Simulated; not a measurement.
# Ni2Si2Yb, r2SCAN: a self-consistent calculation at fixed positions

Program: an electronic-structure code (development build), plane waves with its own PAW datasets. The cell is strained, with displaced atoms. It was generated, and needn't be a real material.

## Input

Lengths are in Å, energies in eV and positions fractional. Keys for the starting density, mixing and convergence are left out.

```yaml
crystal:
  lattice:
    - [-0.024291, 3.907883, 0.036426]
    - [3.853782, -0.024291, -0.062316]
    - [1.990747, 1.89737, -4.722206]
  atoms:
    - { symbol: Ni, position: [0.786035, 0.237591, 0.467661] }
    - { symbol: Ni, position: [0.20544, 0.766416, 0.488231] }
    - { symbol: Si, position: [0.408891, 0.413497, 0.202544] }
    - { symbol: Si, position: [0.661132, 0.598274, 0.734599] }
    - { symbol: Yb, position: [0.046395, 0.055544, 0.997079] }
kpoints:
  mp_grid: { grid: [5, 5, 4], shift: [0.5, 0.0, 0.0] }
magnetization:
  spin_polarized: false
scf:
  occupations: { method: fermi_dirac }
  lower_state_search: standard
hamiltonian:
  pseudopotentials: { kind: paw }
  xc: r2scan
basis:
  ecutwfc: 500
```

## Result

- Free energy: -26777.3728 eV per cell, -5355.4746 eV per atom (its zero depends on the PAW datasets)
- Energy extrapolated to zero smearing: -26777.2815 eV per cell
- Valence electrons: 68
- k-points at the start of the run: 51
- Spin: not polarised

Electrons near each atom are the smooth valence density's integral over a sphere (radii in Å: Ni 1.38, Si 1.40, Yb 1.40). The spheres may overlap, only waves up to 11 Å⁻¹ are summed, and the values aren't ionic charges.

| Atom | Electrons |
|---|---|
| Ni 1 | 18.15 |
| Ni 2 | 18.22 |
| Si 3 | 3.92 |
| Si 4 | 4.16 |
| Yb 5 | 22.22 |

Long-wave Fourier components of the smooth valence density, as its integral over the cell times exp(-iG·r), in electrons:

| h k l | d, Å | Re | Im |
|---|---|---|---|
| 0 0 1 | 4.707 | -10.9 | -3.93 |
| 1 0 0 | 3.632 | 22.5 | -4.52 |
| 0 1 1 | 3.606 | 10.5 | -6.86 |
| 1 0 1 | 3.585 | 9.30 | -5.76 |
| 0 1 0 | 3.526 | 16.8 | -6.10 |
| 1 -1 0 | 2.760 | -7.46 | -0.42 |
| 1 1 1 | 2.727 | -11.5 | -13.1 |
| 0 1 2 | 2.472 | 19.5 | -2.77 |
| 1 0 -1 | 2.469 | 6.61 | -3.81 |
| 1 0 2 | 2.425 | 17.0 | -2.62 |
| 1 -1 -1 | 2.419 | 36.1 | -1.58 |
| 0 1 -1 | 2.396 | 12.8 | -5.04 |
| 1 1 2 | 2.369 | 34.3 | -0.98 |
| 0 0 2 | 2.353 | 35.7 | 6.61 |

This state isn't known to be the ground state.
